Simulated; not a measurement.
# S2Ag2Cu2, r2SCAN +U: a self-consistent calculation at fixed positions

Program: an electronic-structure code (development build), plane waves with its own PAW datasets. The cell is strained, with displaced atoms. It was generated, and needn't be a real material.

## Input

Lengths are in Å, energies in eV and positions fractional. Keys for the starting density, mixing and convergence are left out.

```yaml
crystal:
  lattice:
    - [1.990064, 3.190938, 0.003194]
    - [2.017153, -3.207452, 0.002463]
    - [-0.011133, -0.000877, -7.785745]
  atoms:
    - { symbol: S, position: [0.793032, 0.261196, 0.747469] }
    - { symbol: S, position: [0.246168, 0.787491, 0.257574] }
    - { symbol: Ag, position: [0.945337, 0.962076, 0.975689] }
    - { symbol: Ag, position: [0.000375, 0.98199, 0.493474] }
    - { symbol: Cu, position: [0.45068, 0.552757, 0.76888] }
    - { symbol: Cu, position: [0.463165, 0.394972, 0.254626] }
kpoints:
  mp_grid: { grid: [5, 5, 3], shift: [0.0, 0.5, 0.5] }
magnetization:
  spin_polarized: false
scf:
  occupations: { method: gaussian, width: 0.0561 }
hamiltonian:
  pseudopotentials: { kind: paw }
  xc: r2scan
  hubbard: { projectors: atomic, sites: [{ species: Cu, l: d, u_eff: 4.02 }] }
basis:
  ecutwfc: 500
```

## Result

- Free energy: -30281.2816 eV per cell, -5046.8803 eV per atom (its zero depends on the PAW datasets)
- Energy extrapolated to zero smearing: -30281.2816 eV per cell
- Valence electrons: 88
- k-points at the start of the run: 38
- Spin: not polarised

Electrons near each atom are the smooth valence density's integral over a sphere (radii in Å: S 1.32, Ag 1.40, Cu 1.40). The spheres may overlap, only waves up to 11 Å⁻¹ are summed, and the values aren't ionic charges.

| Atom | Electrons |
|---|---|
| S 1 | 5.77 |
| S 2 | 5.87 |
| Ag 3 | 18.15 |
| Ag 4 | 18.14 |
| Cu 5 | 19.10 |
| Cu 6 | 19.19 |

Eigenvalues of the Hubbard occupation matrices (for one spin):

- Cu 5 3d: 0.98 0.99 0.99 0.99 0.99
- Cu 6 3d: 0.97 0.99 0.99 0.99 0.99

Long-wave Fourier components of the smooth valence density, as the integral over the cell of the density times exp(-iG·r), in electrons:

| h k l | d, Å | Re | Im |
|---|---|---|---|
| 0 0 1 | 7.786 | 1.09 | 1.84 |
| 0 0 2 | 3.893 | -10.4 | 10.6 |
| 0 1 0 | 3.409 | 0.82 | 0.27 |
| 1 0 0 | 3.383 | -2.07 | -3.76 |
| 1 -1 0 | 3.199 | 46.3 | 2.45 |
| 0 1 -1 | 3.125 | 7.01 | 4.01 |
| 0 1 1 | 3.120 | -10.6 | 0.62 |
| 1 0 -1 | 3.106 | 2.88 | 1.64 |
| 1 0 1 | 3.100 | -7.20 | 6.39 |
| 1 -1 -1 | 2.959 | 17.0 | 4.27 |
| 1 -1 1 | 2.959 | -15.0 | 3.73 |
| 0 0 3 | 2.595 | -4.30 | 4.40 |
| 0 1 -2 | 2.567 | 45.9 | 7.21 |
| 0 1 2 | 2.562 | 42.4 | 8.39 |

This state isn't known to be the ground state.
